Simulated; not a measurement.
# Cd2O2Cl2H2, BLYP: a self-consistent calculation at fixed positions

Program: an electronic-structure code (development build), plane waves with its own PAW datasets. The cell matches entry 1520991 of the Crystallography Open Database, at 1.016 times its volume per atom.

## Input

Lengths are in Å, energies in eV and positions fractional. Keys for the starting density, mixing and convergence are left out.

```yaml
crystal:
  lattice:
    - [3.683667, 0.0, 0.0]
    - [-1.841834, 3.19015, 0.0]
    - [0.0, 0.0, 10.28317]
  atoms:
    - { symbol: Cd, position: [0.3333, 0.6667, 0.00791] }
    - { symbol: Cd, position: [0.6666, 0.3333, 0.50791] }
    - { symbol: O, position: [0.0, 0.0, 0.0892] }
    - { symbol: O, position: [0.0, 0.0, 0.5892] }
    - { symbol: Cl, position: [0.3333, 0.6667, 0.3433] }
    - { symbol: Cl, position: [0.6666, 0.3333, 0.8433] }
    - { symbol: H, position: [0.0, 0.0, 0.18] }
    - { symbol: H, position: [0.0, 0.0, 0.68] }
kpoints:
  mp_grid: { grid: [6, 6, 2], shift: [0.0, 0.0, 0.5] }
magnetization:
  spin_polarized: false
scf:
  occupations: { method: fermi_dirac, width: 0.0488 }
  lower_state_search: "off"
hamiltonian:
  pseudopotentials: { kind: paw }
  xc: blyp
basis:
  ecutwfc: 420
```

## Result

- Free energy: -19883.3787 eV per cell, -2485.4223 eV per atom (its zero depends on the PAW datasets)
- Energy extrapolated to zero smearing: -19883.3787 eV per cell
- Valence electrons: 68
- k-points at the start of the run: 21
- Spin: not polarised

Electrons near each atom are the smooth valence density's integral over a sphere (radii in Å: Cd 1.40, O 0.95, Cl 1.28, H 0.66). The spheres may overlap, only waves up to 11 Å⁻¹ are summed, and the values aren't ionic charges.

| Atom | Electrons |
|---|---|
| Cd 1 | 18.62 |
| Cd 2 | 18.62 |
| O 3 | 5.86 |
| O 4 | 5.86 |
| Cl 5 | 6.24 |
| Cl 6 | 6.24 |
| H 7 | 1.15 |
| H 8 | 1.15 |

Long-wave Fourier components of the smooth valence density, as its integral over the cell times exp(-iG·r), in electrons:

| h k l | d, Å | Re | Im |
|---|---|---|---|
| 0 0 2 | 5.142 | 33.4 | -4.15 |
| 0 1 0 | 3.190 | -7.35 | 0.00 |
| 1 0 0 | 3.190 | -7.36 | -0.01 |
| 1 -1 0 | 3.190 | -7.36 | -0.01 |
| 0 1 1 | 3.047 | 6.37 | 20.0 |
| 0 1 -1 | 3.047 | -6.37 | 20.0 |
| 1 0 1 | 3.047 | -6.36 | -20.0 |
| 1 0 -1 | 3.047 | 6.37 | -20.0 |
| 1 -1 1 | 3.047 | 6.36 | 20.0 |
| 1 -1 -1 | 3.047 | -6.37 | 20.0 |
| 0 1 2 | 2.711 | -8.22 | -9.88 |
| 0 1 -2 | 2.711 | -8.22 | 9.88 |
| 1 0 2 | 2.711 | -8.22 | -9.89 |
| 1 0 -2 | 2.711 | -8.22 | 9.88 |

This state isn't known to be the ground state.
